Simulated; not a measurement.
# Br2Li2O4H8, r2SCAN: a self-consistent calculation at fixed positions

Program: an electronic-structure code (development build), plane waves with its own PAW datasets. The cell is disordered. It was generated, and needn't be a real material.

## Input

Lengths are in Å, energies in eV and positions fractional. Keys for the starting density, mixing and convergence are left out.

```yaml
crystal:
  lattice:
    - [5.284722, 0.047716, 0.470502]
    - [-0.136422, 6.09528, -0.028802]
    - [-0.469665, -0.599431, 5.500116]
  atoms:
    - { symbol: Br, position: [0.004241, 0.951496, 0.219064] }
    - { symbol: Br, position: [0.343512, 0.763639, 0.82104] }
    - { symbol: Li, position: [0.287192, 0.320699, 0.019327] }
    - { symbol: Li, position: [0.814132, 0.46001, 0.765489] }
    - { symbol: O, position: [0.722128, 0.774402, 0.515604] }
    - { symbol: O, position: [0.654794, 0.103104, 0.512076] }
    - { symbol: O, position: [0.386432, 0.628486, 0.369095] }
    - { symbol: O, position: [0.975561, 0.557119, 0.312732] }
    - { symbol: H, position: [0.905491, 0.086974, 0.832098] }
    - { symbol: H, position: [0.848351, 0.287626, 0.352278] }
    - { symbol: H, position: [0.618544, 0.127412, 0.842607] }
    - { symbol: H, position: [0.681508, 0.731371, 0.066435] }
    - { symbol: H, position: [0.031637, 0.147088, 0.592368] }
    - { symbol: H, position: [0.371011, 0.926644, 0.474082] }
    - { symbol: H, position: [0.199061, 0.39714, 0.473965] }
    - { symbol: H, position: [0.466994, 0.313943, 0.399186] }
kpoints:
  mp_grid: { grid: [4, 3, 3], shift: [0.5, 0.0, 0.0] }
magnetization:
  spin_polarized: false
scf:
  occupations: { method: cold, width: 0.1194 }
  lower_state_search: "off"
hamiltonian:
  pseudopotentials: { kind: paw }
  xc: r2scan
basis:
  ecutwfc: 500
```

## Result

- Free energy: -8372.0843 eV per cell, -523.2553 eV per atom (its zero depends on the PAW datasets)
- Energy extrapolated to zero smearing: -8372.0825 eV per cell
- Valence electrons: 52
- k-points at the start of the run: 18
- Spin: not polarised

Electrons near each atom are the smooth valence density's integral over a sphere (radii in Å: Br 1.40, Li 1.40, O 0.95, H 0.66). The spheres may overlap, only waves up to 11 Å⁻¹ are summed, and the values aren't ionic charges.

| Atom | Electrons |
|---|---|
| Br 1 | 5.90 |
| Br 2 | 5.90 |
| Li 3 | 2.29 |
| Li 4 | 2.31 |
| O 5 | 5.24 |
| O 6 | 5.32 |
| O 7 | 5.26 |
| O 8 | 5.29 |
| H 9 | 0.47 |
| H 10 | 0.40 |
| H 11 | 0.49 |
| H 12 | 0.40 |
| H 13 | 0.49 |
| H 14 | 0.36 |
| H 15 | 0.43 |
| H 16 | 0.44 |

Long-wave Fourier components of the smooth valence density, as its integral over the cell times exp(-iG·r), in electrons:

| h k l | d, Å | Re | Im |
|---|---|---|---|
| 0 1 0 | 6.059 | -0.04 | 9.94 |
| 0 0 1 | 5.518 | -12.8 | -6.36 |
| 1 0 0 | 5.305 | -0.10 | 3.31 |
| 0 1 -1 | 4.325 | -2.37 | -6.51 |
| 1 -1 0 | 4.018 | -3.04 | 6.78 |
| 1 1 0 | 3.965 | 0.94 | 2.93 |
| 0 1 1 | 3.872 | 2.13 | 0.40 |
| 1 0 1 | 3.827 | 1.49 | -14.5 |
| 1 0 -1 | 3.822 | 5.33 | -1.74 |
| 1 -1 1 | 3.370 | 2.00 | -7.84 |
| 1 1 -1 | 3.335 | -1.25 | -4.00 |
| 1 -1 -1 | 3.139 | 3.08 | -1.34 |
| 1 1 1 | 3.116 | 7.25 | -3.40 |
| 0 2 0 | 3.029 | -0.80 | -6.26 |

This state isn't known to be the ground state.
